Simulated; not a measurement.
# Ho2N2, r2SCAN +U: a self-consistent calculation at fixed positions

Program: an electronic-structure code (development build), plane waves with its own PAW datasets. The cell is strained, with displaced atoms. It was generated, and needn't be a real material.

## Input

Lengths are in Å, energies in eV and positions fractional. Keys for the starting density, mixing and convergence are left out.

```yaml
crystal:
  lattice:
    - [-2.517415, 0.040572, 2.491049]
    - [2.467121, 0.087005, 2.440755]
    - [0.046433, 4.892235, 0.127577]
  symmetry: { detect: false, time_reversal: true }
  atoms:
    - { symbol: Ho, position: [0.009703, 0.994407, 0.003324] }
    - { symbol: Ho, position: [0.495786, 0.506541, 0.506395] }
    - { symbol: "N", position: [0.97263, 0.002544, 0.502539] }
    - { symbol: "N", position: [0.506757, 0.49042, 0.993653] }
kpoints:
  mp_grid: { grid: [5, 5, 4], shift: [0.5, 0.5, 0.5] }
magnetization:
  spin_polarized: false
scf:
  occupations: { method: cold, width: 0.0417 }
hamiltonian:
  pseudopotentials: { kind: paw }
  xc: r2scan
  hubbard:
    projectors: all-electron-ortho-atomic
    sites: [{ species: Ho, l: f, u_eff: 6.37 }]
basis:
  ecutwfc: 500
```

## Result

- Free energy: -23429.6034 eV per cell, -5857.4008 eV per atom (its zero depends on the PAW datasets)
- Energy extrapolated to zero smearing: -23429.6034 eV per cell
- Valence electrons: 52
- k-points at the start of the run: 50
- Spin: not polarised

Electrons near each atom are the smooth valence density's integral over a sphere (radii in Å: Ho 1.40, N 1.02). The spheres may overlap, only waves up to 11 Å⁻¹ are summed, and the values aren't ionic charges.

| Atom | Electrons |
|---|---|
| Ho 1 | 18.87 |
| Ho 2 | 18.88 |
| N 3 | 4.85 |
| N 4 | 4.85 |

Eigenvalues of the Hubbard occupation matrices (for one spin):

- Ho 1 4f: 0.02 0.03 1.00 1.00 1.00 1.00 1.00
- Ho 2 4f: 0.02 0.03 1.00 1.00 1.00 1.00 1.00

Long-wave Fourier components of the smooth valence density, as its integral over the cell times exp(-iG·r), in electrons:

| h k l | d, Å | Re | Im |
|---|---|---|---|
| 0 0 1 | 4.887 | 0.01 | 0.59 |
| 1 0 0 | 3.541 | -0.08 | -0.44 |
| 0 1 0 | 3.467 | 0.01 | 0.82 |
| 1 0 1 | 2.900 | 19.3 | -1.79 |
| 0 1 1 | 2.897 | 19.3 | -1.12 |
| 1 0 -1 | 2.836 | 19.1 | -0.01 |
| 0 1 -1 | 2.763 | 18.8 | 0.63 |
| 1 -1 0 | 2.491 | 29.0 | -0.07 |
| 1 1 0 | 2.463 | 28.8 | 0.06 |
| 0 0 2 | 2.443 | 28.5 | -1.24 |
| 1 1 1 | 2.247 | 0.04 | -0.14 |
| 1 -1 -1 | 2.237 | 0.04 | -2.79 |
| 1 -1 1 | 2.202 | -0.06 | -2.07 |
| 1 1 -1 | 2.155 | 0.06 | -0.77 |

This state isn't known to be the ground state.
